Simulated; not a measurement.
# CoH, HSE06: a self-consistent calculation at fixed positions

Program: an electronic-structure code (development build), plane waves with its own PAW datasets. The cell is a known structure type with other elements put in, at an estimated volume. It was generated, and needn't be a real material.

## Input

Lengths are in Å, energies in eV and positions fractional. Keys for the starting density, mixing and convergence are left out.

```yaml
crystal:
  lattice:
    - [2.650047, 0.0, 0.0]
    - [0.0, 2.650047, 0.0]
    - [0.0, 0.0, 2.650047]
  atoms:
    - { symbol: Co, position: [0.0, 0.0, 0.0], spin: 3.0 }
    - { symbol: H, position: [0.5, 0.5, 0.5] }
kpoints:
  mp_grid: { grid: [4, 4, 4], shift: [0, 0, 0] }
magnetization:
  spin_polarized: true
scf:
  occupations: { method: fermi_dirac }
hamiltonian:
  pseudopotentials: { kind: paw }
  xc: hse06
basis:
  ecutwfc: 420
```

## Result

The hybrid ran on the mesh above. Its free energy and density were then corrected to a 7×7×7 mesh, by adding the change that a PBE run showed between the two meshes.

- Free energy: -5139.0433 eV per cell, -2569.5217 eV per atom (its zero depends on the PAW datasets)
- Valence electrons: 18
- Spin: collinear
- Total spin moment of the cell: about 2.0 μB

Electrons near each atom are the smooth valence density's integral over a sphere (radii in Å: Co 1.39, H 0.66). The spheres may overlap, only waves up to 11 Å⁻¹ are summed, and the values aren't ionic charges. The spin moments are the program's own, from other spheres that don't overlap.

| Atom | Electrons | Spin moment, μB |
|---|---|---|
| Co 1 | 16.29 | 1.91 |
| H 2 | 0.59 | 0.05 |

Long-wave Fourier components of the smooth valence density, as its integral over the cell times exp(-iG·r), in electrons:

| h k l | d, Å | Re | Im |
|---|---|---|---|
| 0 0 1 | 2.650 | 11.1 | 0.00 |
| 0 1 0 | 2.650 | 11.1 | 0.00 |
| 1 0 0 | 2.650 | 11.1 | 0.00 |
| 0 1 1 | 1.874 | 9.52 | 0.00 |
| 0 1 -1 | 1.874 | 9.43 | 0.00 |
| 1 0 1 | 1.874 | 9.52 | 0.00 |
| 1 0 -1 | 1.874 | 9.43 | 0.00 |
| 1 1 0 | 1.874 | 9.43 | 0.00 |
| 1 -1 0 | 1.874 | 9.52 | 0.00 |
| 1 1 1 | 1.530 | 7.11 | 0.00 |
| 1 1 -1 | 1.530 | 7.16 | 0.00 |
| 1 -1 1 | 1.530 | 7.11 | 0.00 |
| 1 -1 -1 | 1.530 | 7.11 | 0.00 |
| 0 0 2 | 1.325 | 6.27 | 0.00 |

This state isn't known to be the ground state.
